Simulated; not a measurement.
# Sr2Ni2O4, r2SCAN: a self-consistent calculation at fixed positions

Program: an electronic-structure code (development build), plane waves with its own PAW datasets. The cell is strained, with displaced atoms. It was generated, and needn't be a real material.

## Input

Lengths are in Å, energies in eV and positions fractional. Keys for the starting density, mixing and convergence are left out.

```yaml
crystal:
  lattice:
    - [3.652539, -0.058961, -0.08652]
    - [1.960969, -8.643891, 0.068493]
    - [0.094589, 0.053479, -4.041663]
  atoms:
    - { symbol: Sr, position: [0.351477, 0.328975, 0.78155] }
    - { symbol: Sr, position: [0.701045, 0.661122, 0.259609] }
    - { symbol: Ni, position: [0.016448, 0.877745, 0.742808] }
    - { symbol: Ni, position: [0.962104, 0.122766, 0.345406] }
    - { symbol: O, position: [0.936852, 0.124987, 0.743284] }
    - { symbol: O, position: [0.098698, 0.894655, 0.300089] }
    - { symbol: O, position: [0.196648, 0.616728, 0.715375] }
    - { symbol: O, position: [0.828001, 0.366868, 0.264606] }
kpoints:
  mp_grid: { grid: [5, 2, 5], shift: [0.5, 0.0, 0.0] }
magnetization:
  spin_polarized: false
scf:
  occupations: { method: fermi_dirac }
  lower_state_search: "off"
hamiltonian:
  pseudopotentials: { kind: paw }
  xc: r2scan
basis:
  ecutwfc: 500
```

## Result

- Free energy: -21077.7547 eV per cell, -2634.7193 eV per atom (its zero depends on the PAW datasets)
- Energy extrapolated to zero smearing: -21077.7034 eV per cell
- Valence electrons: 80
- k-points at the start of the run: 26
- Spin: not polarised

Electrons near each atom are the smooth valence density's integral over a sphere (radii in Å: Sr 1.40, Ni 1.38, O 0.95). The spheres may overlap, only waves up to 11 Å⁻¹ are summed, and the values aren't ionic charges.

| Atom | Electrons |
|---|---|
| Sr 1 | 8.08 |
| Sr 2 | 8.04 |
| Ni 3 | 17.58 |
| Ni 4 | 18.42 |
| O 5 | 5.80 |
| O 6 | 5.64 |
| O 7 | 5.57 |
| O 8 | 5.58 |

Long-wave Fourier components of the smooth valence density, as its integral over the cell times exp(-iG·r), in electrons:

| h k l | d, Å | Re | Im |
|---|---|---|---|
| 0 1 0 | 8.609 | 16.3 | -1.29 |
| 0 2 0 | 4.304 | -4.15 | -0.51 |
| 0 0 1 | 4.037 | -11.9 | 2.71 |
| 0 1 -1 | 3.694 | 2.44 | 1.12 |
| 0 1 1 | 3.617 | -16.5 | 4.52 |
| 1 1 0 | 3.593 | 31.0 | 0.66 |
| 1 0 0 | 3.545 | 35.8 | 1.46 |
| 1 2 0 | 3.125 | 11.9 | -2.11 |
| 1 -1 0 | 3.034 | 19.6 | 0.18 |
| 0 2 -1 | 2.986 | 13.9 | 7.90 |
| 0 2 1 | 2.905 | -15.8 | 6.92 |
| 0 3 0 | 2.870 | -7.71 | 2.82 |
| 1 1 1 | 2.741 | -35.2 | 5.85 |
| 1 0 1 | 2.735 | 4.99 | 0.01 |

This state isn't known to be the ground state.
